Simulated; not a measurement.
# Mn4Co4Si4, a composed functional: a self-consistent calculation at fixed positions

Program: an electronic-structure code (development build), plane waves with its own PAW datasets. The cell is disordered. It was generated, and needn't be a real material.

## Input

Lengths are in Å, energies in eV and positions fractional. Keys for the starting density, mixing and convergence are left out.

```yaml
crystal:
  lattice:
    - [5.315361, -0.122113, 0.007013]
    - [0.25774, 6.913663, -0.710451]
    - [1.050893, 0.095656, 4.40918]
  atoms:
    - { symbol: Mn, position: [0.323883, 0.945691, 0.599058] }
    - { symbol: Mn, position: [0.487631, 0.250128, 0.816619] }
    - { symbol: Mn, position: [0.08239, 0.511424, 0.115101] }
    - { symbol: Mn, position: [0.913629, 0.78262, 0.85445] }
    - { symbol: Co, position: [0.018579, 0.985479, 0.27887] }
    - { symbol: Co, position: [0.449885, 0.864106, 0.054443] }
    - { symbol: Co, position: [0.594838, 0.544279, 0.086054] }
    - { symbol: Co, position: [0.767776, 0.246421, 0.189703] }
    - { symbol: Si, position: [0.717859, 0.756477, 0.432408] }
    - { symbol: Si, position: [0.334655, 0.321153, 0.363821] }
    - { symbol: Si, position: [0.006437, 0.20641, 0.692552] }
    - { symbol: Si, position: [0.412619, 0.567766, 0.669648] }
kpoints:
  mp_grid: { grid: [4, 3, 4], shift: [0.0, 0.0, 0.5] }
magnetization:
  spin_polarized: false
scf:
  occupations: { method: fermi_dirac }
  lower_state_search: "off"
hamiltonian:
  pseudopotentials: { kind: paw }
  xc: { exchange: r2scan, correlation: pbesol }
basis:
  ecutwfc: 500
```

## Result

- Free energy: -38730.0028 eV per cell, -3227.5002 eV per atom (its zero depends on the PAW datasets)
- Energy extrapolated to zero smearing: -38729.6943 eV per cell
- Valence electrons: 144
- k-points at the start of the run: 24
- Spin: not polarised

Electrons near each atom are the smooth valence density's integral over a sphere (radii in Å: Mn 1.40, Co 1.39, Si 1.40). The spheres may overlap, only waves up to 11 Å⁻¹ are summed, and the values aren't ionic charges.

| Atom | Electrons |
|---|---|
| Mn 1 | 14.80 |
| Mn 2 | 14.74 |
| Mn 3 | 14.59 |
| Mn 4 | 14.61 |
| Co 5 | 16.90 |
| Co 6 | 16.77 |
| Co 7 | 17.25 |
| Co 8 | 16.91 |
| Si 9 | 3.95 |
| Si 10 | 4.11 |
| Si 11 | 3.63 |
| Si 12 | 3.92 |

Long-wave Fourier components of the smooth valence density, as the integral over the cell of the density times exp(-iG·r), in electrons:

| h k l | d, Å | Re | Im |
|---|---|---|---|
| 0 1 0 | 6.934 | 10.2 | 5.83 |
| 1 0 0 | 5.168 | -8.08 | 3.61 |
| 0 0 1 | 4.397 | 35.7 | -18.7 |
| 1 1 0 | 4.207 | 15.1 | -7.92 |
| 1 -1 0 | 4.083 | -3.56 | -18.5 |
| 0 1 -1 | 3.846 | -14.9 | 1.55 |
| 1 0 1 | 3.819 | 2.68 | -0.56 |
| 0 1 1 | 3.593 | -26.0 | 12.4 |
| 0 2 0 | 3.467 | 4.98 | 17.6 |
| 1 -1 1 | 3.407 | 15.1 | 8.08 |
| 1 1 1 | 3.287 | -19.1 | -20.0 |
| 1 0 -1 | 3.018 | -21.0 | 28.6 |
| 1 2 0 | 2.922 | 21.7 | -29.4 |
| 1 1 -1 | 2.841 | 13.5 | 25.7 |

This state isn't known to be the ground state. Spin polarisation was switched off, and a magnetic state may lie much lower.
